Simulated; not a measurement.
# Li8Cl7O, PBE: a self-consistent calculation at fixed positions

Program: an electronic-structure code (development build), plane waves with its own PAW datasets. The cell is a crystal's, with a point defect. It was generated, and needn't be a real material.

## Input

Lengths are in Å, energies in eV and positions fractional. Keys for the starting density, mixing and convergence are left out.

```yaml
crystal:
  lattice:
    - [0.0, 5.11181306, 5.11181306]
    - [5.11181306, 0.0, 5.11181306]
    - [5.11181306, 5.11181306, 0.0]
  atoms:
    - { symbol: Li, position: [0.0, 0.0, 0.0] }
    - { symbol: Li, position: [0.0, 0.0, 0.5] }
    - { symbol: Li, position: [0.0, 0.5, 0.0] }
    - { symbol: Li, position: [0.0, 0.5, 0.5] }
    - { symbol: Li, position: [0.5, 0.0, 0.0] }
    - { symbol: Li, position: [0.5, 0.0, 0.5] }
    - { symbol: Li, position: [0.5, 0.5, 0.0] }
    - { symbol: Li, position: [0.5, 0.5, 0.5] }
    - { symbol: Cl, position: [0.25, 0.25, 0.25] }
    - { symbol: Cl, position: [0.25, 0.25, 0.75] }
    - { symbol: Cl, position: [0.25, 0.75, 0.25] }
    - { symbol: Cl, position: [0.25, 0.75, 0.75] }
    - { symbol: Cl, position: [0.75, 0.25, 0.25] }
    - { symbol: Cl, position: [0.75, 0.25, 0.75] }
    - { symbol: Cl, position: [0.75, 0.75, 0.25] }
    - { symbol: O, position: [0.75, 0.75, 0.75], spin: 1.0 }
kpoints:
  mp_grid: { grid: [3, 3, 3], shift: [0.0, 0.0, 0.0] }
magnetization:
  spin_polarized: true
scf:
  occupations: { method: fermi_dirac, width: 0.0139 }
hamiltonian:
  pseudopotentials: { kind: paw }
  xc: pbe
basis:
  ecutwfc: 420
```

## Result

- Free energy: -9785.3900 eV per cell, -611.5869 eV per atom (its zero depends on the PAW datasets)
- Energy extrapolated to zero smearing: -9785.3900 eV per cell
- Valence electrons: 79
- k-points at the start of the run: 14 (the crystal's symmetry wasn't imposed)
- Spin: collinear
- Total spin moment of the cell: about 1.0 μB

Electrons near each atom are the smooth valence density's integral over a sphere (radii in Å: Li 1.40, Cl 1.28, O 0.95). The spheres may overlap, only waves up to 11 Å⁻¹ are summed, and the values aren't ionic charges. The spin moments are the program's own, from other spheres that don't overlap.

| Atom | Electrons | Spin moment, μB |
|---|---|---|
| Li 1 | 2.67 | 0.00 |
| Li 2 | 2.61 | 0.00 |
| Li 3 | 2.61 | 0.00 |
| Li 4 | 2.60 | 0.01 |
| Li 5 | 2.60 | 0.01 |
| Li 6 | 2.61 | 0.00 |
| Li 7 | 2.61 | 0.00 |
| Li 8 | 2.67 | 0.00 |
| Cl 9 | 6.28 | 0.00 |
| Cl 10 | 6.27 | 0.01 |
| Cl 11 | 6.27 | 0.01 |
| Cl 12 | 6.27 | 0.00 |
| Cl 13 | 6.27 | 0.00 |
| Cl 14 | 6.27 | 0.01 |
| Cl 15 | 6.27 | 0.01 |
| O 16 | 5.33 | 0.88 |

Long-wave Fourier components of the smooth valence density, as its integral over the cell times exp(-iG·r), in electrons:

| h k l | d, Å | Re | Im |
|---|---|---|---|
| 0 0 1 | 5.903 | 0.00 | -0.28 |
| 0 1 0 | 5.903 | 0.00 | -0.28 |
| 1 0 0 | 5.903 | 0.00 | -0.27 |
| 1 1 1 | 5.903 | 0.00 | 0.28 |
| 0 1 1 | 5.112 | -0.04 | 0.00 |
| 1 0 1 | 5.112 | 0.14 | 0.00 |
| 1 1 0 | 5.112 | 0.14 | 0.00 |
| 1 2 1 | 3.615 | 0.57 | 0.00 |
| 2 1 1 | 3.615 | 0.44 | 0.00 |
| 0 1 -1 | 3.615 | 0.44 | 0.00 |
| 1 0 -1 | 3.615 | 0.57 | 0.00 |
| 1 1 2 | 3.615 | 0.57 | 0.00 |
| 1 -1 0 | 3.615 | 0.57 | 0.00 |
| 0 1 2 | 3.083 | 0.00 | -1.01 |

This state isn't known to be the ground state.
